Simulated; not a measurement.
# ReBr2Cl6, r2SCAN: a self-consistent calculation at fixed positions

Program: an electronic-structure code (development build), plane waves with its own PAW datasets. The cell is a known structure type with other elements put in, at an estimated volume. It was generated, and needn't be a real material.

## Input

Lengths are in Å, energies in eV and positions fractional. Keys for the starting density, mixing and convergence are left out.

```yaml
crystal:
  lattice:
    - [0.0, 4.92518216, 4.92518216]
    - [4.92518216, 0.0, 4.92518216]
    - [4.92518216, 4.92518216, 0.0]
  atoms:
    - { symbol: Re, position: [0.0, 0.0, 0.0] }
    - { symbol: Br, position: [0.25, 0.25, 0.25] }
    - { symbol: Br, position: [0.75, 0.75, 0.75] }
    - { symbol: Cl, position: [0.76, 0.24, 0.24] }
    - { symbol: Cl, position: [0.24, 0.76, 0.24] }
    - { symbol: Cl, position: [0.24, 0.76, 0.76] }
    - { symbol: Cl, position: [0.76, 0.24, 0.76] }
    - { symbol: Cl, position: [0.24, 0.24, 0.76] }
    - { symbol: Cl, position: [0.76, 0.76, 0.24] }
kpoints:
  mp_grid: { grid: [3, 3, 3], shift: [0.0, 0.0, 0.0] }
magnetization:
  spin_polarized: false
scf:
  occupations: { method: fermi_dirac, width: 0.0261 }
  lower_state_search: "off"
hamiltonian:
  pseudopotentials: { kind: paw }
  xc: r2scan
basis:
  ecutwfc: 500
```

## Result

- Free energy: -22970.4933 eV per cell, -2552.2770 eV per atom (its zero depends on the PAW datasets)
- Energy extrapolated to zero smearing: -22970.4750 eV per cell
- Valence electrons: 71
- k-points at the start of the run: 4
- Spin: not polarised

Electrons near each atom are the smooth valence density's integral over a sphere (radii in Å: Re 1.40, Br 1.40, Cl 1.28). The spheres may overlap, only waves up to 11 Å⁻¹ are summed, and the values aren't ionic charges.

| Atom | Electrons |
|---|---|
| Re 1 | 13.41 |
| Br 2 | 5.79 |
| Br 3 | 5.79 |
| Cl 4 | 6.13 |
| Cl 5 | 6.13 |
| Cl 6 | 6.13 |
| Cl 7 | 6.13 |
| Cl 8 | 6.13 |
| Cl 9 | 6.13 |

Long-wave Fourier components of the smooth valence density, as its integral over the cell times exp(-iG·r), in electrons:

| h k l | d, Å | Re | Im |
|---|---|---|---|
| 1 1 1 | 5.687 | 14.4 | 0.00 |
| 0 0 1 | 5.687 | 14.4 | 0.00 |
| 0 1 0 | 5.687 | 14.4 | 0.00 |
| 1 0 0 | 5.687 | 14.4 | 0.00 |
| 0 1 1 | 4.925 | 12.1 | 0.00 |
| 1 0 1 | 4.925 | 12.1 | 0.00 |
| 1 1 0 | 4.925 | 12.1 | 0.00 |
| 1 1 2 | 3.483 | 8.10 | 0.00 |
| 1 -1 0 | 3.483 | 8.10 | 0.00 |
| 0 1 -1 | 3.483 | 8.10 | 0.00 |
| 1 0 -1 | 3.483 | 8.10 | 0.00 |
| 1 2 1 | 3.483 | 8.10 | 0.00 |
| 2 1 1 | 3.483 | 8.10 | 0.00 |
| 1 2 2 | 2.970 | 7.48 | 0.00 |

This state isn't known to be the ground state.
